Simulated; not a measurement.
# Mg4Te4, PBE with spin-orbit coupling: a self-consistent calculation at fixed positions

Program: an electronic-structure code (development build), plane waves with its own PAW datasets. The cell is strained, with displaced atoms. It was generated, and needn't be a real material.

## Input

Lengths are in Å, energies in eV and positions fractional. Keys for the starting density, mixing and convergence are left out.

```yaml
crystal:
  lattice:
    - [6.914779, 4.02481, 0.023682]
    - [-2.277295, 3.976952, -0.00957]
    - [0.027082, -0.002365, 7.515819]
  atoms:
    - { symbol: Mg, position: [0.166245, 0.472767, 0.997991] }
    - { symbol: Mg, position: [0.668514, 0.990567, 0.99606] }
    - { symbol: Mg, position: [0.327382, 0.005369, 0.50604] }
    - { symbol: Mg, position: [0.843329, 0.494872, 0.505539] }
    - { symbol: Te, position: [0.166884, 0.499902, 0.371355] }
    - { symbol: Te, position: [0.673913, 0.015598, 0.370024] }
    - { symbol: Te, position: [0.339592, 0.989218, 0.864193] }
    - { symbol: Te, position: [0.819891, 0.493577, 0.864921] }
kpoints:
  mp_grid: { grid: [3, 4, 3], shift: [0.0, 0.0, 0.0] }
magnetization:
  noncollinear: true
  spin_orbit: true
scf:
  occupations: { method: fermi_dirac }
hamiltonian:
  pseudopotentials: { kind: paw_fr }
  xc: pbe
basis:
  ecutwfc: 420
```

## Result

- Free energy: -35632.8845 eV per cell, -4454.1106 eV per atom (its zero depends on the PAW datasets)
- Energy extrapolated to zero smearing: -35632.8845 eV per cell
- Valence electrons: 104
- k-points at the start of the run: 19
- Spin: spinor wavefunctions, with every site's spin moment under 0.01 μB

Electrons near each atom are the smooth valence density's integral over a sphere (radii in Å: Mg 1.40, Te 1.40). The spheres may overlap, only waves up to 11 Å⁻¹ are summed, and the values aren't ionic charges.

| Atom | Electrons |
|---|---|
| Mg 1 | 8.80 |
| Mg 2 | 8.89 |
| Mg 3 | 8.87 |
| Mg 4 | 8.90 |
| Te 5 | 14.25 |
| Te 6 | 14.22 |
| Te 7 | 14.25 |
| Te 8 | 14.26 |

Long-wave Fourier components of the smooth valence density, as its integral over the cell times exp(-iG·r), in electrons:

| h k l | d, Å | Re | Im |
|---|---|---|---|
| 1 0 0 | 8.001 | -0.14 | 0.82 |
| 0 0 1 | 7.516 | -0.85 | 1.74 |
| 1 0 1 | 5.494 | -2.29 | -0.56 |
| 1 0 -1 | 5.462 | -1.64 | 2.42 |
| 0 1 0 | 4.583 | 0.02 | -2.36 |
| 2 0 0 | 4.000 | -40.6 | 0.10 |
| 1 1 0 | 3.989 | -37.5 | -0.94 |
| 1 -1 0 | 3.964 | -38.4 | 1.06 |
| 0 1 -1 | 3.920 | 1.22 | 0.52 |
| 0 1 1 | 3.905 | -0.86 | 0.75 |
| 0 0 2 | 3.758 | 26.5 | 44.2 |
| 2 0 1 | 3.540 | -27.0 | -2.43 |
| 1 1 -1 | 3.524 | -29.7 | -0.34 |
| 2 0 -1 | 3.522 | 26.7 | -1.21 |

This state isn't known to be the ground state.
